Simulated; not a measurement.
# N2Cu4F2, PBE +U: a self-consistent calculation at fixed positions

Program: an electronic-structure code (development build), plane waves with its own PAW datasets. The cell is a known structure type with other elements put in, at an estimated volume. It was generated, and needn't be a real material.

## Input

Lengths are in Å, energies in eV and positions fractional. Keys for the starting density, mixing and convergence are left out.

```yaml
crystal:
  lattice:
    - [0.0, 4.026546, 0.0]
    - [4.026546, 0.0, 0.0]
    - [2.013273, 2.013273, -4.829739]
  atoms:
    - { symbol: "N", position: [0.5, 0.5, 0.0] }
    - { symbol: "N", position: [0.25, 0.75, 0.5] }
    - { symbol: Cu, position: [0.1595, 0.1595, 0.681] }
    - { symbol: Cu, position: [0.9095, 0.4095, 0.181] }
    - { symbol: Cu, position: [0.5905, 0.0905, 0.819] }
    - { symbol: Cu, position: [0.8405, 0.8405, 0.319] }
    - { symbol: F, position: [0.0, 0.0, 0.0] }
    - { symbol: F, position: [0.75, 0.25, 0.5] }
kpoints:
  mp_grid: { grid: [5, 5, 4], shift: [0.0, 0.0, 0.5] }
magnetization:
  spin_polarized: false
scf:
  occupations: { method: fermi_dirac }
hamiltonian:
  pseudopotentials: { kind: paw }
  xc: pbe
  hubbard:
    projectors: all-electron-ortho-atomic
    sites:
      - { species: Cu, l: d, u_eff: 2.18 }
      - { species: "N", l: p, u_eff: 0.0 }
    v: [{ species: [Cu, "N"], l: [d, p], v: 0.95, r_cut: 2.634 }]
basis:
  ecutwfc: 420
```

## Result

- Free energy: -28863.4511 eV per cell, -3607.9314 eV per atom (its zero depends on the PAW datasets)
- Energy extrapolated to zero smearing: -28863.3726 eV per cell
- Valence electrons: 100
- k-points at the start of the run: 30
- Spin: not polarised

Electrons near each atom are the smooth valence density's integral over a sphere (radii in Å: N 1.02, Cu 1.40, F 0.96). The spheres may overlap, only waves up to 11 Å⁻¹ are summed, and the values aren't ionic charges.

| Atom | Electrons |
|---|---|
| N 1 | 4.50 |
| N 2 | 4.50 |
| Cu 3 | 20.54 |
| Cu 4 | 20.54 |
| Cu 5 | 20.54 |
| Cu 6 | 20.54 |
| F 7 | 7.36 |
| F 8 | 7.36 |

Long-wave Fourier components of the smooth valence density, as its integral over the cell times exp(-iG·r), in electrons:

| h k l | d, Å | Re | Im |
|---|---|---|---|
| 0 1 0 | 3.717 | 18.9 | -18.9 |
| 0 1 1 | 3.717 | 18.9 | 18.9 |
| 1 0 0 | 3.717 | 18.9 | 18.9 |
| 1 0 1 | 3.717 | 18.9 | -18.9 |
| 0 1 2 | 2.515 | -24.4 | 24.4 |
| 0 1 -1 | 2.515 | -24.4 | -24.4 |
| 1 0 2 | 2.515 | -24.4 | -24.4 |
| 1 0 -1 | 2.515 | -24.4 | 24.4 |
| 1 1 0 | 2.453 | -7.08 | 0.00 |
| 1 1 2 | 2.453 | -7.08 | 0.00 |
| 1 -1 1 | 2.453 | -7.08 | 0.00 |
| 1 -1 -1 | 2.453 | -7.08 | 0.00 |
| 0 0 2 | 2.415 | -19.1 | 0.00 |
| 0 2 1 | 2.013 | 57.7 | 0.00 |

This state isn't known to be the ground state.
